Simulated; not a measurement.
# N6Bi2Ag2, r2SCAN: a self-consistent calculation at fixed positions

Program: an electronic-structure code (development build), plane waves with its own PAW datasets. The cell is a known structure type with other elements put in, then strained and with its atoms displaced. It was generated, and needn't be a real material.

## Input

Lengths are in Å, energies in eV and positions fractional. Keys for the starting density, mixing and convergence are left out.

```yaml
crystal:
  lattice:
    - [5.651114, 0.029561, 0.051209]
    - [-2.799957, 4.755313, -0.010882]
    - [0.031706, -3.163867, 5.312402]
  atoms:
    - { symbol: "N", position: [0.533609, 0.48108, 0.784855] }
    - { symbol: "N", position: [0.282589, 0.838033, 0.782722] }
    - { symbol: "N", position: [0.942827, 0.238135, 0.792423] }
    - { symbol: "N", position: [0.462483, 0.513207, 0.211427] }
    - { symbol: "N", position: [0.690307, 0.145163, 0.213073] }
    - { symbol: "N", position: [0.05767, 0.749019, 0.221718] }
    - { symbol: Bi, position: [0.341355, 0.679885, 0.029173] }
    - { symbol: Bi, position: [0.650963, 0.314213, 0.983899] }
    - { symbol: Ag, position: [0.140075, 0.285585, 0.401444] }
    - { symbol: Ag, position: [0.880411, 0.752672, 0.60858] }
kpoints:
  mp_grid: { grid: [4, 5, 4], shift: [0.0, 0.5, 0.0] }
magnetization:
  spin_polarized: false
scf:
  occupations: { method: fermi_dirac }
  lower_state_search: "off"
hamiltonian:
  pseudopotentials: { kind: paw }
  xc: r2scan
basis:
  ecutwfc: 500
```

## Result

- Free energy: -42319.2220 eV per cell, -4231.9222 eV per atom (its zero depends on the PAW datasets)
- Energy extrapolated to zero smearing: -42319.0727 eV per cell
- Valence electrons: 98
- k-points at the start of the run: 42
- Spin: not polarised

Electrons near each atom are the smooth valence density's integral over a sphere (radii in Å: N 1.02, Bi 1.40, Ag 1.40). The spheres may overlap, only waves up to 11 Å⁻¹ are summed, and the values aren't ionic charges.

| Atom | Electrons |
|---|---|
| N 1 | 4.75 |
| N 2 | 4.74 |
| N 3 | 4.74 |
| N 4 | 4.87 |
| N 5 | 4.81 |
| N 6 | 4.74 |
| Bi 7 | 13.53 |
| Bi 8 | 13.48 |
| Ag 9 | 17.79 |
| Ag 10 | 17.85 |

Long-wave Fourier components of the smooth valence density, as its integral over the cell times exp(-iG·r), in electrons:

| h k l | d, Å | Re | Im |
|---|---|---|---|
| 0 0 1 | 5.322 | 3.01 | -0.21 |
| 1 0 0 | 4.695 | 6.37 | -2.01 |
| 1 -1 0 | 4.615 | 6.30 | 0.89 |
| 0 1 -1 | 4.563 | 6.64 | -2.96 |
| 1 -1 1 | 4.161 | -12.9 | 1.00 |
| 1 0 -1 | 4.132 | -15.7 | -0.86 |
| 0 1 0 | 4.105 | -14.5 | 0.29 |
| 1 0 1 | 3.119 | -34.1 | 3.23 |
| 1 -1 -1 | 3.060 | -33.2 | -2.67 |
| 0 1 -2 | 3.052 | -33.6 | -0.06 |
| 2 -1 0 | 2.825 | 28.9 | 0.32 |
| 1 1 -1 | 2.784 | 29.4 | -3.29 |
| 1 -2 1 | 2.759 | 29.3 | 2.69 |
| 1 -1 2 | 2.680 | -15.4 | 0.76 |

This state isn't known to be the ground state.
